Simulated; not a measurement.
# Sc2Si2Au2, PBE: a self-consistent calculation at fixed positions

Program: an electronic-structure code (development build), plane waves with its own PAW datasets. The cell is a known structure type with other elements put in, then strained and with its atoms displaced. It was generated, and needn't be a real material.

## Input

Lengths are in Å, energies in eV and positions fractional. Keys for the starting density, mixing and convergence are left out.

```yaml
crystal:
  lattice:
    - [2.115526, 3.637717, 0.007527]
    - [-2.096775, 3.626891, 0.034258]
    - [-0.042476, 0.038334, 6.750266]
  atoms:
    - { symbol: Sc, position: [0.983122, 0.996731, 0.017074] }
    - { symbol: Sc, position: [0.060897, 0.94965, 0.489541] }
    - { symbol: Si, position: [0.367532, 0.256472, 0.326654] }
    - { symbol: Si, position: [0.699736, 0.58289, 0.788892] }
    - { symbol: Au, position: [0.353253, 0.431258, 0.699152] }
    - { symbol: Au, position: [0.731093, 0.635184, 0.251796] }
kpoints:
  mp_grid: { grid: [5, 5, 3], shift: [0.0, 0.0, 0.5] }
magnetization:
  spin_polarized: false
scf:
  occupations: { method: fermi_dirac }
  lower_state_search: "off"
hamiltonian:
  pseudopotentials: { kind: paw }
  xc: pbe
basis:
  ecutwfc: 420
```

## Result

- Free energy: -31842.4905 eV per cell, -5307.0817 eV per atom (its zero depends on the PAW datasets)
- Energy extrapolated to zero smearing: -31842.4628 eV per cell
- Valence electrons: 68
- k-points at the start of the run: 38
- Spin: not polarised

Electrons near each atom are the smooth valence density's integral over a sphere (radii in Å: Sc 1.40, Si 1.40, Au 1.40). The spheres may overlap, only waves up to 11 Å⁻¹ are summed, and the values aren't ionic charges.

| Atom | Electrons |
|---|---|
| Sc 1 | 9.58 |
| Sc 2 | 10.00 |
| Si 3 | 3.86 |
| Si 4 | 4.44 |
| Au 5 | 18.50 |
| Au 6 | 18.23 |

Long-wave Fourier components of the smooth valence density, as the integral over the cell of the density times exp(-iG·r), in electrons:

| h k l | d, Å | Re | Im |
|---|---|---|---|
| 0 0 1 | 6.750 | -6.31 | -2.24 |
| 1 0 0 | 3.652 | 2.66 | 1.11 |
| 0 1 0 | 3.635 | -8.46 | 6.12 |
| 1 1 0 | 3.632 | 6.93 | 3.05 |
| 0 0 2 | 3.375 | -11.6 | -5.94 |
| 0 1 1 | 3.223 | 16.2 | -4.40 |
| 1 0 -1 | 3.219 | -16.4 | 13.4 |
| 1 1 1 | 3.214 | -19.1 | 7.12 |
| 1 0 1 | 3.205 | 22.5 | 0.59 |
| 1 1 -1 | 3.183 | 17.9 | -13.3 |
| 0 1 -1 | 3.179 | -8.89 | 4.94 |
| 0 1 2 | 2.494 | 21.6 | 2.19 |
| 1 1 2 | 2.487 | 21.2 | -2.09 |
| 1 0 -2 | 2.485 | 20.4 | -7.63 |

This state isn't known to be the ground state.
